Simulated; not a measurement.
# TeO4, a composed functional: a self-consistent calculation at fixed positions

Program: an electronic-structure code (development build), plane waves with its own PAW datasets. The cell is a known structure type with other elements put in, then strained and with its atoms displaced. It was generated, and needn't be a real material.

## Input

Lengths are in Å, energies in eV and positions fractional. Keys for the starting density, mixing and convergence are left out.

```yaml
crystal:
  lattice:
    - [0.000683, 3.308989, -0.048868]
    - [3.341961, 0.000683, -0.110481]
    - [1.846543, 1.73234, -5.3819]
  atoms:
    - { symbol: Te, position: [0.981384, 0.950274, 0.005489] }
    - { symbol: O, position: [0.321379, 0.281117, 0.359303] }
    - { symbol: O, position: [0.686092, 0.645497, 0.634787] }
    - { symbol: O, position: [0.26225, 0.769112, 0.453507] }
    - { symbol: O, position: [0.766351, 0.319712, 0.489155] }
kpoints:
  mp_grid: { grid: [6, 6, 4], shift: [0.0, 0.0, 0.0] }
magnetization:
  spin_polarized: false
scf:
  occupations: { method: fermi_dirac }
  lower_state_search: "off"
hamiltonian:
  pseudopotentials: { kind: paw }
  xc:
    exchange: { pbe: { weight: 1.0, kappa: 0.572, mu: 0.2763 } }
    correlation: lda
basis:
  ecutwfc: 420
```

## Result

- Free energy: -9370.9403 eV per cell, -1874.1881 eV per atom (its zero depends on the PAW datasets)
- Energy extrapolated to zero smearing: -9370.8824 eV per cell
- Valence electrons: 40
- k-points at the start of the run: 76
- Spin: not polarised

Electrons near each atom are the smooth valence density's integral over a sphere (radii in Å: Te 1.40, O 0.95). The spheres may overlap, only waves up to 11 Å⁻¹ are summed, and the values aren't ionic charges.

| Atom | Electrons |
|---|---|
| Te 1 | 13.80 |
| O 2 | 5.45 |
| O 3 | 5.41 |
| O 4 | 5.44 |
| O 5 | 5.44 |

Long-wave Fourier components of the smooth valence density, as its integral over the cell times exp(-iG·r), in electrons:

| h k l | d, Å | Re | Im |
|---|---|---|---|
| 0 0 1 | 5.292 | -4.42 | -2.47 |
| 0 1 1 | 3.244 | 8.14 | 1.50 |
| 1 0 1 | 3.184 | 4.84 | 0.70 |
| 1 0 0 | 3.131 | 5.98 | 1.22 |
| 0 1 0 | 3.123 | 4.28 | 2.59 |
| 0 0 2 | 2.646 | 14.1 | 2.04 |
| 0 1 2 | 2.508 | 11.9 | 3.45 |
| 1 0 2 | 2.449 | 16.3 | 0.93 |
| 1 0 -1 | 2.378 | 14.9 | 0.65 |
| 1 -1 0 | 2.350 | 7.11 | -4.43 |
| 0 1 -1 | 2.348 | 13.8 | 3.62 |
| 1 1 1 | 2.348 | 6.93 | 5.57 |
| 1 1 2 | 2.202 | 8.36 | 1.40 |
| 1 -1 -1 | 2.169 | 8.83 | 0.05 |

This state isn't known to be the ground state.
